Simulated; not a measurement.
# Er3Sn2CoAl3, PBE: a self-consistent calculation at fixed positions

Program: an electronic-structure code (development build), plane waves with its own PAW datasets. The cell is disordered. It was generated, and needn't be a real material.

## Input

Lengths are in Å, energies in eV and positions fractional. Keys for the starting density, mixing and convergence are left out.

```yaml
crystal:
  lattice:
    - [4.98617, 0.519648, -1.137976]
    - [0.906405, 6.419022, 0.249422]
    - [-0.194153, -1.23003, 6.131751]
  atoms:
    - { symbol: Er, position: [0.872279, 0.894228, 0.441814] }
    - { symbol: Er, position: [0.371587, 0.029684, 0.850278] }
    - { symbol: Er, position: [0.061644, 0.386522, 0.502051] }
    - { symbol: Sn, position: [0.967508, 0.462267, 0.028474] }
    - { symbol: Sn, position: [0.383667, 0.584612, 0.922312] }
    - { symbol: Co, position: [0.649923, 0.288283, 0.685558] }
    - { symbol: Al, position: [0.946114, 0.84958, 0.973833] }
    - { symbol: Al, position: [0.290087, 0.995717, 0.276642] }
    - { symbol: Al, position: [0.474072, 0.340172, 0.228953] }
kpoints:
  mp_grid: { grid: [4, 3, 3], shift: [0.0, 0.5, 0.5] }
magnetization:
  spin_polarized: false
scf:
  occupations: { method: fermi_dirac }
  lower_state_search: "off"
hamiltonian:
  pseudopotentials: { kind: paw }
  xc: pbe
basis:
  ecutwfc: 420
```

## Result

- Free energy: -55043.1916 eV per cell, -6115.9102 eV per atom (its zero depends on the PAW datasets)
- Energy extrapolated to zero smearing: -55042.3726 eV per cell
- Valence electrons: 120
- k-points at the start of the run: 19
- Spin: not polarised

Electrons near each atom are the smooth valence density's integral over a sphere (radii in Å: Er 1.40, Sn 1.40, Co 1.39, Al 1.40). The spheres may overlap, only waves up to 11 Å⁻¹ are summed, and the values aren't ionic charges.

| Atom | Electrons |
|---|---|
| Er 1 | 20.08 |
| Er 2 | 20.16 |
| Er 3 | 20.16 |
| Sn 4 | 12.60 |
| Sn 5 | 12.61 |
| Co 6 | 16.53 |
| Al 7 | 2.33 |
| Al 8 | 2.23 |
| Al 9 | 2.24 |

Long-wave Fourier components of the smooth valence density, as its integral over the cell times exp(-iG·r), in electrons:

| h k l | d, Å | Re | Im |
|---|---|---|---|
| 0 1 0 | 6.282 | -3.81 | -16.5 |
| 0 0 1 | 5.995 | -7.98 | 23.2 |
| 1 0 0 | 4.861 | 10.2 | -1.29 |
| 0 1 -1 | 4.590 | -21.4 | 5.92 |
| 1 0 -1 | 4.315 | -32.9 | 4.78 |
| 1 1 0 | 4.264 | -14.0 | 5.95 |
| 0 1 1 | 4.122 | 9.93 | 10.8 |
| 1 1 -1 | 4.059 | -5.97 | -25.6 |
| 1 -1 0 | 3.528 | -14.3 | -0.19 |
| 1 0 1 | 3.398 | -19.0 | -42.0 |
| 1 -1 -1 | 3.204 | -29.4 | 5.39 |
| 0 2 0 | 3.141 | 20.2 | 27.5 |
| 1 1 1 | 3.087 | 7.04 | -11.7 |
| 0 0 2 | 2.998 | 23.9 | 18.0 |

This state isn't known to be the ground state.
